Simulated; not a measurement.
# TbIrO6Ba2, PBE: a self-consistent calculation at fixed positions

Program: an electronic-structure code (development build), plane waves with its own PAW datasets. The cell is strained, with displaced atoms. It was generated, and needn't be a real material.

## Input

Lengths are in Å, energies in eV and positions fractional. Keys for the starting density, mixing and convergence are left out.

```yaml
crystal:
  lattice:
    - [-0.050301, 4.082806, 3.972273]
    - [4.202811, -0.074135, 3.996107]
    - [4.298038, 4.201867, -0.169362]
  atoms:
    - { symbol: Tb, position: [0.48971, 0.514201, 0.457379] }
    - { symbol: Ir, position: [0.968119, 0.036669, 0.013516] }
    - { symbol: O, position: [0.74988, 0.24842, 0.261413] }
    - { symbol: O, position: [0.248161, 0.785349, 0.169692] }
    - { symbol: O, position: [0.277022, 0.771037, 0.760405] }
    - { symbol: O, position: [0.751007, 0.252334, 0.76028] }
    - { symbol: O, position: [0.249888, 0.229774, 0.791628] }
    - { symbol: O, position: [0.740916, 0.799548, 0.228445] }
    - { symbol: Ba, position: [0.2355, 0.247716, 0.256052] }
    - { symbol: Ba, position: [0.758827, 0.7449, 0.766559] }
kpoints:
  mp_grid: { grid: [4, 4, 4], shift: [0.5, 0.0, 0.5] }
magnetization:
  spin_polarized: false
scf:
  occupations: { method: fermi_dirac }
  lower_state_search: "off"
hamiltonian:
  pseudopotentials: { kind: paw }
  xc: pbe
basis:
  ecutwfc: 420
```

## Result

- Free energy: -37183.8350 eV per cell, -3718.3835 eV per atom (its zero depends on the PAW datasets)
- Energy extrapolated to zero smearing: -37183.4332 eV per cell
- Valence electrons: 92
- k-points at the start of the run: 32
- Spin: not polarised

Electrons near each atom are the smooth valence density's integral over a sphere (radii in Å: Tb 1.40, Ir 1.40, O 0.95, Ba 1.40). The spheres may overlap, only waves up to 11 Å⁻¹ are summed, and the values aren't ionic charges.

| Atom | Electrons |
|---|---|
| Tb 1 | 17.31 |
| Ir 2 | 16.78 |
| O 3 | 5.76 |
| O 4 | 5.75 |
| O 5 | 5.56 |
| O 6 | 5.65 |
| O 7 | 5.70 |
| O 8 | 5.74 |
| Ba 9 | 7.38 |
| Ba 10 | 7.39 |

Long-wave Fourier components of the smooth valence density, as the integral over the cell of the density times exp(-iG·r), in electrons:

| h k l | d, Å | Re | Im |
|---|---|---|---|
| 0 0 1 | 4.967 | 4.23 | -4.53 |
| 0 1 0 | 4.820 | 2.00 | -2.05 |
| 1 0 0 | 4.778 | -2.35 | 1.68 |
| 1 1 1 | 4.700 | 0.87 | -5.11 |
| 0 1 1 | 4.273 | 25.2 | -0.02 |
| 1 0 1 | 4.176 | 25.7 | 2.51 |
| 1 1 0 | 4.064 | 25.9 | -3.22 |
| 1 1 2 | 3.001 | 18.9 | 1.36 |
| 1 0 -1 | 2.997 | 18.2 | -1.55 |
| 0 1 -1 | 2.983 | 20.0 | -1.76 |
| 1 -1 0 | 2.973 | 17.7 | 6.00 |
| 1 2 1 | 2.895 | 18.4 | 2.61 |
| 2 1 1 | 2.847 | 16.9 | 1.59 |
| 0 1 2 | 2.603 | 2.48 | -6.88 |

This state isn't known to be the ground state. Spin polarisation was switched off, and a magnetic state may lie much lower.
